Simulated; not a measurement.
# Co2O4, r2SCAN +U: a self-consistent calculation at fixed positions

Program: an electronic-structure code (development build), plane waves with its own PAW datasets. The cell is a known structure type with other elements put in, at an estimated volume. It was generated, and needn't be a real material.

## Input

Lengths are in Å, energies in eV and positions fractional. Keys for the starting density, mixing and convergence are left out.

```yaml
crystal:
  lattice:
    - [4.44056525, 0.0, 0.0]
    - [0.0, 4.44056525, 0.0]
    - [0.0, 0.0, 2.91901301]
  atoms:
    - { symbol: Co, position: [0.0, 0.0, 0.0], spin: 3.0 }
    - { symbol: Co, position: [0.5, 0.5, 0.5], spin: -3.0 }
    - { symbol: O, position: [0.304, 0.304, 0.0] }
    - { symbol: O, position: [0.696, 0.696, 0.0] }
    - { symbol: O, position: [0.804, 0.196, 0.5] }
    - { symbol: O, position: [0.196, 0.804, 0.5] }
kpoints:
  mp_grid: { grid: [4, 4, 6], shift: [0.0, 0.0, 0.5] }
magnetization:
  spin_polarized: true
scf:
  occupations: { method: fermi_dirac, width: 0.0175 }
hamiltonian:
  pseudopotentials: { kind: paw }
  xc: r2scan
  hubbard:
    sites: [{ species: Co, l: d, u_eff: 6.76 }]
    projectors: all-electron-ortho-atomic
basis:
  ecutwfc: 500
```

## Result

- Free energy: -12526.1043 eV per cell, -2087.6841 eV per atom (its zero depends on the PAW datasets)
- Energy extrapolated to zero smearing: -12526.1017 eV per cell
- Valence electrons: 58
- k-points at the start of the run: 48 (the crystal's symmetry wasn't imposed)
- Spin: collinear
- Total spin moment of the cell: about -2.0 μB

Electrons near each atom are the smooth valence density's integral over a sphere (radii in Å: Co 1.39, O 0.95). The spheres may overlap, only waves up to 11 Å⁻¹ are summed, and the values aren't ionic charges. The spin moments are the program's own, from other spheres that don't overlap.

| Atom | Electrons | Spin moment, μB |
|---|---|---|
| Co 1 | 17.58 | -2.08 |
| Co 2 | 17.58 | -2.08 |
| O 3 | 5.63 | 0.59 |
| O 4 | 5.63 | 0.59 |
| O 5 | 5.63 | 0.59 |
| O 6 | 5.63 | 0.59 |

Long-wave Fourier components of the smooth valence density, as the integral over the cell of the density times exp(-iG·r), in electrons:

| h k l | d, Å | Re | Im |
|---|---|---|---|
| 1 1 0 | 3.140 | 27.1 | 0.00 |
| 1 -1 0 | 3.140 | 27.1 | 0.00 |
| 0 1 1 | 2.439 | 16.9 | 0.00 |
| 0 1 -1 | 2.439 | 16.9 | 0.00 |
| 1 0 1 | 2.439 | 16.9 | 0.00 |
| 1 0 -1 | 2.439 | 16.9 | 0.00 |
| 0 2 0 | 2.220 | 10.2 | 0.00 |
| 2 0 0 | 2.220 | 10.2 | 0.00 |
| 1 1 1 | 2.138 | -11.6 | 0.00 |
| 1 1 -1 | 2.138 | -11.6 | 0.00 |
| 1 -1 1 | 2.138 | 11.6 | 0.00 |
| 1 -1 -1 | 2.138 | 11.6 | 0.00 |
| 1 2 0 | 1.986 | 7.05 | 0.00 |
| 1 -2 0 | 1.986 | -7.04 | 0.00 |

This state isn't known to be the ground state.
